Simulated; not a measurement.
# BeGa15N16, PBE: a self-consistent calculation at fixed positions

Program: an electronic-structure code (development build), plane waves with its own PAW datasets. The cell is a crystal's, with a point defect. It was generated, and needn't be a real material.

## Input

Lengths are in Å, energies in eV and positions fractional. Keys for the starting density, mixing and convergence are left out.

```yaml
crystal:
  lattice:
    - [-4.5177447, 4.5177447, 4.5177447]
    - [4.5177447, -4.5177447, 4.5177447]
    - [4.5177447, 4.5177447, -4.5177447]
  atoms:
    - { symbol: Be, position: [0.0, 0.0, 0.0] }
    - { symbol: Ga, position: [0.0, 0.25, 0.75] }
    - { symbol: Ga, position: [0.0, 0.5, 0.5] }
    - { symbol: Ga, position: [0.0, 0.75, 0.25] }
    - { symbol: Ga, position: [0.25, 0.0, 0.75] }
    - { symbol: Ga, position: [0.25, 0.25, 0.5] }
    - { symbol: Ga, position: [0.25, 0.5, 0.25] }
    - { symbol: Ga, position: [0.25, 0.75, 0.0] }
    - { symbol: Ga, position: [0.5, 0.0, 0.5] }
    - { symbol: Ga, position: [0.5, 0.25, 0.25] }
    - { symbol: Ga, position: [0.5, 0.5, 0.0] }
    - { symbol: Ga, position: [0.5, 0.75, 0.75] }
    - { symbol: Ga, position: [0.75, 0.0, 0.25] }
    - { symbol: Ga, position: [0.75, 0.25, 0.0] }
    - { symbol: Ga, position: [0.75, 0.5, 0.75] }
    - { symbol: Ga, position: [0.75, 0.75, 0.5] }
    - { symbol: "N", position: [0.246441182, 0.246441182, 0.246441182], spin: 0.25 }
    - { symbol: "N", position: [0.25, 0.5, 0.0] }
    - { symbol: "N", position: [0.25, 0.75, 0.75] }
    - { symbol: "N", position: [0.25, 0.0, 0.5] }
    - { symbol: "N", position: [0.5, 0.25, 0.0] }
    - { symbol: "N", position: [0.5, 0.5, 0.75] }
    - { symbol: "N", position: [0.5, 0.75, 0.5] }
    - { symbol: "N", position: [0.5, 0.0, 0.25] }
    - { symbol: "N", position: [0.75, 0.25, 0.75] }
    - { symbol: "N", position: [0.75, 0.5, 0.5] }
    - { symbol: "N", position: [0.75, 0.75, 0.25] }
    - { symbol: "N", position: [0.753558818, 0.0, 0.0], spin: 0.25 }
    - { symbol: "N", position: [0.0, 0.25, 0.5] }
    - { symbol: "N", position: [0.0, 0.5, 0.25] }
    - { symbol: "N", position: [0.0, 0.753558818, 0.0], spin: 0.25 }
    - { symbol: "N", position: [0.0, 0.0, 0.753558818], spin: 0.25 }
kpoints:
  mp_grid: { grid: [3, 3, 3], shift: [0.5, 0.5, 0.5] }
magnetization:
  spin_polarized: true
scf:
  occupations: { method: fermi_dirac, width: 0.0902 }
hamiltonian:
  pseudopotentials: { kind: paw }
  xc: pbe
basis:
  ecutwfc: 420
```

## Result

- Free energy: -62995.0109 eV per cell, -1968.5941 eV per atom (its zero depends on the PAW datasets)
- Energy extrapolated to zero smearing: -62994.9194 eV per cell
- Valence electrons: 277
- k-points at the start of the run: 4
- Spin: collinear, with every site's spin moment under 0.01 μB

Electrons near each atom are the smooth valence density's integral over a sphere (radii in Å: Be 1.31, Ga 1.40, N 1.02). The spheres may overlap, only waves up to 11 Å⁻¹ are summed, and the values aren't ionic charges.

| Atom | Electrons |
|---|---|
| Be 1 | 2.22 |
| Ga 2 | 12.91 |
| Ga 3 | 12.93 |
| Ga 4 | 12.91 |
| Ga 5 | 12.91 |
| Ga 6 | 12.91 |
| Ga 7 | 12.91 |
| Ga 8 | 12.91 |
| Ga 9 | 12.93 |
| Ga 10 | 12.91 |
| Ga 11 | 12.93 |
| Ga 12 | 12.91 |
| Ga 13 | 12.91 |
| Ga 14 | 12.91 |
| Ga 15 | 12.91 |
| Ga 16 | 12.91 |
| N 17 | 4.90 |
| N 18 | 4.98 |
| N 19 | 4.98 |
| N 20 | 4.98 |
| N 21 | 4.98 |
| N 22 | 4.98 |
| N 23 | 4.98 |
| N 24 | 4.98 |
| N 25 | 4.98 |
| N 26 | 4.98 |
| N 27 | 4.98 |
| N 28 | 4.90 |
| N 29 | 4.98 |
| N 30 | 4.98 |
| N 31 | 4.90 |
| N 32 | 4.90 |

Long-wave Fourier components of the smooth valence density, as its integral over the cell times exp(-iG·r), in electrons:

| h k l | d, Å | Re | Im |
|---|---|---|---|
| 0 0 1 | 6.389 | -9.96 | 0.00 |
| 0 1 0 | 6.389 | -9.96 | 0.00 |
| 0 1 -1 | 6.389 | -9.96 | 0.00 |
| 1 0 0 | 6.389 | -9.96 | 0.00 |
| 1 0 -1 | 6.389 | -9.96 | 0.00 |
| 1 -1 0 | 6.389 | -9.96 | 0.00 |
| 1 1 -1 | 4.518 | -9.24 | 0.00 |
| 1 -1 1 | 4.518 | -9.24 | 0.00 |
| 1 -1 -1 | 4.518 | -9.24 | 0.00 |
| 0 1 1 | 3.689 | -8.95 | -0.15 |
| 0 1 -2 | 3.689 | -8.95 | -0.15 |
| 0 2 -1 | 3.689 | -8.95 | 0.15 |
| 1 0 1 | 3.689 | -8.95 | -0.15 |
| 1 0 -2 | 3.689 | -8.95 | -0.15 |

This state isn't known to be the ground state.
